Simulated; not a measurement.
# Ta2O6Ag2, LDA: a self-consistent calculation at fixed positions

Program: an electronic-structure code (development build), plane waves with its own PAW datasets. The cell is strained, with displaced atoms. It was generated, and needn't be a real material.

## Input

Lengths are in Å, energies in eV and positions fractional. Keys for the starting density, mixing and convergence are left out.

```yaml
crystal:
  lattice:
    - [5.677751, 0.003341, -0.014265]
    - [-2.835982, 4.741564, 0.015934]
    - [-0.013727, -3.153747, 4.553631]
  atoms:
    - { symbol: Ta, position: [0.017343, 0.019924, 0.033568] }
    - { symbol: Ta, position: [0.524036, 0.035036, 0.538848] }
    - { symbol: O, position: [0.800001, 0.547547, 0.772727] }
    - { symbol: O, position: [0.298151, 0.149055, 0.825383] }
    - { symbol: O, position: [0.753118, 0.97432, 0.742376] }
    - { symbol: O, position: [0.720916, 0.929412, 0.235001] }
    - { symbol: O, position: [0.246988, 0.560162, 0.284734] }
    - { symbol: O, position: [0.355846, 0.067555, 0.259349] }
    - { symbol: Ag, position: [0.252116, 0.502046, 0.741817] }
    - { symbol: Ag, position: [0.779067, 0.465499, 0.211474] }
kpoints:
  mp_grid: { grid: [4, 5, 4], shift: [0.0, 0.0, 0.0] }
magnetization:
  spin_polarized: false
scf:
  occupations: { method: tetrahedron }
  lower_state_search: "off"
hamiltonian:
  pseudopotentials: { kind: paw }
  xc: lda
basis:
  ecutwfc: 420
```

## Result

- Free energy: -37616.4973 eV per cell, -3761.6497 eV per atom (its zero depends on the PAW datasets)
- Valence electrons: 100
- k-points at the start of the run: 42
- Spin: not polarised

Electrons near each atom are the smooth valence density's integral over a sphere (radii in Å: Ta 1.40, O 0.95, Ag 1.40). The spheres may overlap, only waves up to 11 Å⁻¹ are summed, and the values aren't ionic charges.

| Atom | Electrons |
|---|---|
| Ta 1 | 11.77 |
| Ta 2 | 11.98 |
| O 3 | 5.79 |
| O 4 | 5.68 |
| O 5 | 5.71 |
| O 6 | 5.68 |
| O 7 | 5.74 |
| O 8 | 5.71 |
| Ag 9 | 17.84 |
| Ag 10 | 17.88 |

Long-wave Fourier components of the smooth valence density, as its integral over the cell times exp(-iG·r), in electrons:

| h k l | d, Å | Re | Im |
|---|---|---|---|
| 1 -1 0 | 4.596 | -3.99 | 1.27 |
| 1 0 0 | 4.588 | -1.34 | 1.16 |
| 0 0 1 | 4.559 | 4.98 | 0.23 |
| 0 1 -1 | 4.476 | -1.16 | 0.44 |
| 1 0 -1 | 3.974 | -2.65 | 4.43 |
| 1 -1 1 | 3.955 | -2.97 | 0.80 |
| 0 1 0 | 3.904 | -5.29 | -5.57 |
| 2 -1 0 | 2.839 | 27.0 | -4.36 |
| 1 -1 -1 | 2.807 | 27.8 | -11.8 |
| 1 0 1 | 2.796 | 26.7 | 0.76 |
| 0 1 -2 | 2.769 | 26.4 | -1.23 |
| 1 1 -1 | 2.764 | 26.8 | -4.15 |
| 1 -2 1 | 2.761 | 23.9 | -4.54 |
| 2 -1 -1 | 2.415 | -1.14 | -4.23 |

This state isn't known to be the ground state.
